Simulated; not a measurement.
# EuMn2Rh2, r2SCAN: a self-consistent calculation at fixed positions

Program: an electronic-structure code (development build), plane waves with its own PAW datasets. The cell is a known structure type with other elements put in, at an estimated volume. It was generated, and needn't be a real material.

## Input

Lengths are in Å, energies in eV and positions fractional. Keys for the starting density, mixing and convergence are left out.

```yaml
crystal:
  lattice:
    - [2.0363355, 3.5270346, 0.0]
    - [-2.0363355, 3.5270346, 0.0]
    - [0.0, 0.0, 7.07092122]
  atoms:
    - { symbol: Eu, position: [0.0, 0.0, 0.0], spin: 7.0 }
    - { symbol: Mn, position: [0.33333, 0.33334, 0.2617], spin: -4.5 }
    - { symbol: Mn, position: [0.66667, 0.66666, 0.7383], spin: 4.5 }
    - { symbol: Rh, position: [0.33333, 0.33334, 0.6298], spin: -1.0 }
    - { symbol: Rh, position: [0.66667, 0.66666, 0.3702], spin: 1.0 }
kpoints:
  mp_grid: { grid: [5, 5, 3], shift: [0.0, 0.0, 0.5] }
magnetization:
  spin_polarized: true
scf:
  occupations: { method: methfessel_paxton, width: 0.1014 }
hamiltonian:
  pseudopotentials: { kind: paw }
  xc: r2scan
basis:
  ecutwfc: 500
```

## Result

- Free energy: -29417.6390 eV per cell, -5883.5278 eV per atom (its zero depends on the PAW datasets)
- Energy extrapolated to zero smearing: -29417.6397 eV per cell
- Valence electrons: 81
- k-points at the start of the run: 12
- Spin: collinear
- Total spin moment of the cell: about 7.1 μB

Electrons near each atom are the smooth valence density's integral over a sphere (radii in Å: Eu 1.40, Mn 1.40, Rh 1.40). The spheres may overlap, only waves up to 11 Å⁻¹ are summed, and the values aren't ionic charges. The spin moments are the program's own, from other spheres that don't overlap.

| Atom | Electrons | Spin moment, μB |
|---|---|---|
| Eu 1 | 14.86 | 6.76 |
| Mn 2 | 14.43 | -3.65 |
| Mn 3 | 14.43 | 3.66 |
| Rh 4 | 16.28 | 0.07 |
| Rh 5 | 16.28 | -0.09 |

Long-wave Fourier components of the smooth valence density, as its integral over the cell times exp(-iG·r), in electrons:

| h k l | d, Å | Re | Im |
|---|---|---|---|
| 0 0 1 | 7.071 | -8.46 | -0.01 |
| 0 0 2 | 3.535 | -13.1 | -0.02 |
| 0 1 0 | 3.527 | -12.3 | -0.03 |
| 1 0 0 | 3.527 | -12.3 | -0.03 |
| 1 1 0 | 3.527 | -12.3 | 0.03 |
| 0 1 1 | 3.156 | 14.3 | -0.02 |
| 0 1 -1 | 3.156 | 22.7 | -0.01 |
| 1 0 1 | 3.156 | 14.3 | -0.02 |
| 1 0 -1 | 3.156 | 22.7 | -0.01 |
| 1 1 1 | 3.156 | 22.7 | 0.01 |
| 1 1 -1 | 3.156 | 14.3 | 0.02 |
| 0 1 2 | 2.497 | 4.68 | -0.01 |
| 0 1 -2 | 2.497 | 30.8 | 0.01 |
| 1 0 2 | 2.497 | 4.68 | -0.01 |

This state isn't known to be the ground state.
